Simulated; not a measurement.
# NbRh3, a composed functional: a self-consistent calculation at fixed positions

Program: an electronic-structure code (development build), plane waves with its own PAW datasets. The cell is a slab in vacuum. It was generated, and needn't be a real material.

## Input

Lengths are in Å, energies in eV and positions fractional. Keys for the starting density, mixing and convergence are left out.

```yaml
crystal:
  lattice:
    - [3.823424, 0.0, 0.0]
    - [-0.073826, 3.82997, 0.0]
    - [0.0, 0.0, 13.345486]
  atoms:
    - { symbol: Nb, position: [0.031848, 0.002722, 0.081614] }
    - { symbol: Rh, position: [0.501498, 0.447691, 0.076355] }
    - { symbol: Rh, position: [0.99816, 0.49168, 0.220661] }
    - { symbol: Rh, position: [0.519524, 0.947044, 0.222356] }
kpoints:
  mp_grid: { grid: [5, 5, 1], shift: [0.0, 0.5, 0.0] }
magnetization:
  spin_polarized: false
scf:
  occupations: { method: fermi_dirac }
  lower_state_search: "off"
hamiltonian:
  pseudopotentials: { kind: paw }
  xc: { exchange: r2scan, correlation: pbesol }
basis:
  ecutwfc: 500
```

## Result

- Free energy: -23837.1202 eV per cell, -5959.2800 eV per atom (its zero depends on the PAW datasets)
- Energy extrapolated to zero smearing: -23837.0274 eV per cell
- Valence electrons: 64
- k-points at the start of the run: 13
- Spin: not polarised

Electrons near each atom are the smooth valence density's integral over a sphere (radii in Å: Nb 1.40, Rh 1.40). The spheres may overlap, only waves up to 11 Å⁻¹ are summed, and the values aren't ionic charges.

| Atom | Electrons |
|---|---|
| Nb 1 | 11.32 |
| Rh 2 | 16.40 |
| Rh 3 | 16.31 |
| Rh 4 | 16.30 |

Long-wave Fourier components of the smooth valence density, as its integral over the cell times exp(-iG·r), in electrons:

| h k l | d, Å | Re | Im |
|---|---|---|---|
| 0 0 1 | 13.345 | 31.5 | -46.4 |
| 0 0 2 | 6.673 | -14.2 | -32.9 |
| 0 0 3 | 4.449 | -12.1 | 0.47 |
| 0 1 0 | 3.830 | -4.36 | -0.85 |
| 1 0 0 | 3.823 | -4.47 | 0.12 |
| 0 1 1 | 3.681 | -2.21 | -1.12 |
| 0 1 -1 | 3.681 | -5.01 | -5.18 |
| 1 0 1 | 3.675 | -3.11 | 0.70 |
| 1 0 -1 | 3.675 | -4.84 | -2.77 |
| 0 0 4 | 3.336 | 9.82 | -2.13 |
| 0 1 2 | 3.322 | -4.13 | -2.27 |
| 0 1 -2 | 3.322 | 0.10 | -8.25 |
| 1 0 2 | 3.317 | -3.62 | 0.77 |
| 1 0 -2 | 3.317 | -2.28 | -5.11 |

This state isn't known to be the ground state.
